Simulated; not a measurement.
# GaO2Cu, a composed functional: a self-consistent calculation at fixed positions

Program: an electronic-structure code (development build), plane waves with its own PAW datasets. The cell is strained, with displaced atoms. It was generated, and needn't be a real material.

## Input

Lengths are in Å, energies in eV and positions fractional. Keys for the starting density, mixing and convergence are left out.

```yaml
crystal:
  lattice:
    - [0.700799, -1.333544, -2.712809]
    - [-0.086629, 1.628756, -2.790088]
    - [5.361931, 1.320037, 2.904052]
  atoms:
    - { symbol: Ga, position: [0.412501, 0.522427, 0.470557] }
    - { symbol: O, position: [0.121392, 0.119644, 0.32582] }
    - { symbol: O, position: [0.834948, 0.920257, 0.650583] }
    - { symbol: Cu, position: [0.038484, 0.044597, 0.030411], spin: 1.0 }
kpoints:
  mp_grid: { grid: [4, 4, 2], shift: [0, 0, 0] }
magnetization:
  spin_polarized: true
scf:
  occupations: { method: fermi_dirac }
hamiltonian:
  pseudopotentials: { kind: paw }
  xc: { preset: r2scan0, exx: 0.1 }
basis:
  ecutwfc: 500
```

## Result

The hybrid ran on the mesh above. Its free energy and density were then corrected to a 7×7×3 mesh, by adding the change that an r2SCAN run showed between the two meshes.

- Free energy: -11556.4805 eV per cell, -2889.1201 eV per atom (its zero depends on the PAW datasets)
- Valence electrons: 44
- k-points at the start of the run: 20
- Spin: collinear, with every site's spin moment under 0.01 μB

Electrons near each atom are the smooth valence density's integral over a sphere (radii in Å: Ga 1.40, O 0.95, Cu 1.40). The spheres may overlap, only waves up to 11 Å⁻¹ are summed, and the values aren't ionic charges.

| Atom | Electrons |
|---|---|
| Ga 1 | 12.65 |
| O 2 | 5.87 |
| O 3 | 5.68 |
| Cu 4 | 18.82 |

Long-wave Fourier components of the smooth valence density, as the integral over the cell of the density times exp(-iG·r), in electrons:

| h k l | d, Å | Re | Im |
|---|---|---|---|
| 0 0 1 | 5.831 | 0.08 | -5.78 |
| 0 0 2 | 2.916 | 17.7 | -2.86 |
| 1 1 -1 | 2.757 | 11.9 | -6.88 |
| 0 1 0 | 2.684 | 11.6 | -3.49 |
| 0 1 -1 | 2.641 | 22.2 | -4.00 |
| 1 0 0 | 2.590 | 11.1 | -6.90 |
| 1 1 0 | 2.589 | 19.7 | -3.48 |
| 1 0 -1 | 2.530 | 23.7 | 2.44 |
| 1 1 -2 | 2.405 | 14.0 | -0.50 |
| 0 1 1 | 2.276 | 12.3 | -5.07 |
| 1 0 1 | 2.232 | 10.1 | -1.58 |
| 0 1 -2 | 2.199 | -0.17 | 6.61 |
| 1 0 -2 | 2.121 | -1.74 | 0.47 |
| 1 1 1 | 2.106 | -2.68 | -12.4 |

This state isn't known to be the ground state.
